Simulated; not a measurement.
# O3CRb12, a composed functional: a self-consistent calculation at fixed positions

Program: an electronic-structure code (development build), plane waves with its own PAW datasets. The system is an isolated atom, molecule or cluster in a periodic box.

## Input

Lengths are in Å, energies in eV and positions fractional. Keys for the starting density, mixing and convergence are left out.

```yaml
crystal:
  lattice:
    - [18.699752, 0.0, 0.0]
    - [0.0, 18.699752, 0.0]
    - [0.0, 0.0, 18.699752]
  atoms:
    - { symbol: O, position: [0.5, 0.5, 0.5] }
    - { symbol: C, position: [0.567027935, 0.5, 0.5] }
    - { symbol: O, position: [0.600541902, 0.558047953, 0.5] }
    - { symbol: O, position: [0.600541902, 0.441952047, 0.5] }
    - { symbol: Rb, position: [0.4799682, 0.349207962, 0.5] }
    - { symbol: Rb, position: [0.452560506, 0.465559843, 0.349289568] }
    - { symbol: Rb, position: [0.338093076, 0.5, 0.5] }
    - { symbol: Rb, position: [0.452560506, 0.534440157, 0.650710432] }
    - { symbol: Rb, position: [0.4799682, 0.650792038, 0.5] }
    - { symbol: Rb, position: [0.594435629, 0.383648119, 0.650710432] }
    - { symbol: Rb, position: [0.594435629, 0.616351881, 0.349289568] }
    - { symbol: Rb, position: [0.681495364, 0.301736395, 0.5] }
    - { symbol: Rb, position: [0.251033341, 0.418088276, 0.349289568] }
    - { symbol: Rb, position: [0.452560506, 0.232856081, 0.650710432] }
    - { symbol: Rb, position: [0.681495364, 0.698263605, 0.5] }
    - { symbol: Rb, position: [0.392908465, 0.732703762, 0.650710432] }
kpoints:
  mp_grid: { grid: [1, 1, 1], shift: [0.0, 0.0, 0.0] }
magnetization:
  spin_polarized: false
scf:
  occupations: { method: gaussian, width: 0.0334 }
  lower_state_search: "off"
hamiltonian:
  pseudopotentials: { kind: paw }
  xc: { exchange: pbe, correlation: lda }
basis:
  ecutwfc: 420
```

## Result

- Free energy: -41693.4709 eV per cell, -2605.8419 eV per atom (its zero depends on the PAW datasets)
- Energy extrapolated to zero smearing: -41693.4534 eV per cell
- Valence electrons: 130
- k-points at the start of the run: 1
- Spin: not polarised

Electrons near each atom are the smooth valence density's integral over a sphere (radii in Å: O 0.95, C 1.06, Rb 1.40). The spheres may overlap, only waves up to 11 Å⁻¹ are summed, and the values aren't ionic charges.

| Atom | Electrons |
|---|---|
| O 1 | 6.04 |
| C 2 | 6.40 |
| O 3 | 6.01 |
| O 4 | 6.01 |
| Rb 5 | 7.48 |
| Rb 6 | 7.46 |
| Rb 7 | 7.46 |
| Rb 8 | 7.46 |
| Rb 9 | 7.48 |
| Rb 10 | 7.45 |
| Rb 11 | 7.45 |
| Rb 12 | 7.43 |
| Rb 13 | 7.44 |
| Rb 14 | 7.43 |
| Rb 15 | 7.43 |
| Rb 16 | 7.44 |

Long-wave Fourier components of the smooth valence density, as its integral over the cell times exp(-iG·r), in electrons:

| h k l | d, Å | Re | Im |
|---|---|---|---|
| 0 0 1 | 18.700 | -101 | 7.09 |
| 0 1 0 | 18.700 | -83.3 | -4.31 |
| 1 0 0 | 18.700 | -95.0 | 2.84 |
| 0 1 1 | 13.223 | 69.2 | 8.38 |
| 0 1 -1 | 13.223 | 63.2 | -3.40 |
| 1 0 1 | 13.223 | 73.5 | -19.7 |
| 1 0 -1 | 13.223 | 74.4 | 4.05 |
| 1 1 0 | 13.223 | 60.0 | 2.46 |
| 1 -1 0 | 13.223 | 62.7 | -0.55 |
| 1 1 1 | 10.796 | -49.0 | 11.8 |
| 1 1 -1 | 10.796 | -48.2 | -10.6 |
| 1 -1 1 | 10.796 | -38.9 | -9.10 |
| 1 -1 -1 | 10.796 | -61.5 | 13.8 |
| 0 0 2 | 9.350 | 43.9 | -7.69 |

This state isn't known to be the ground state.
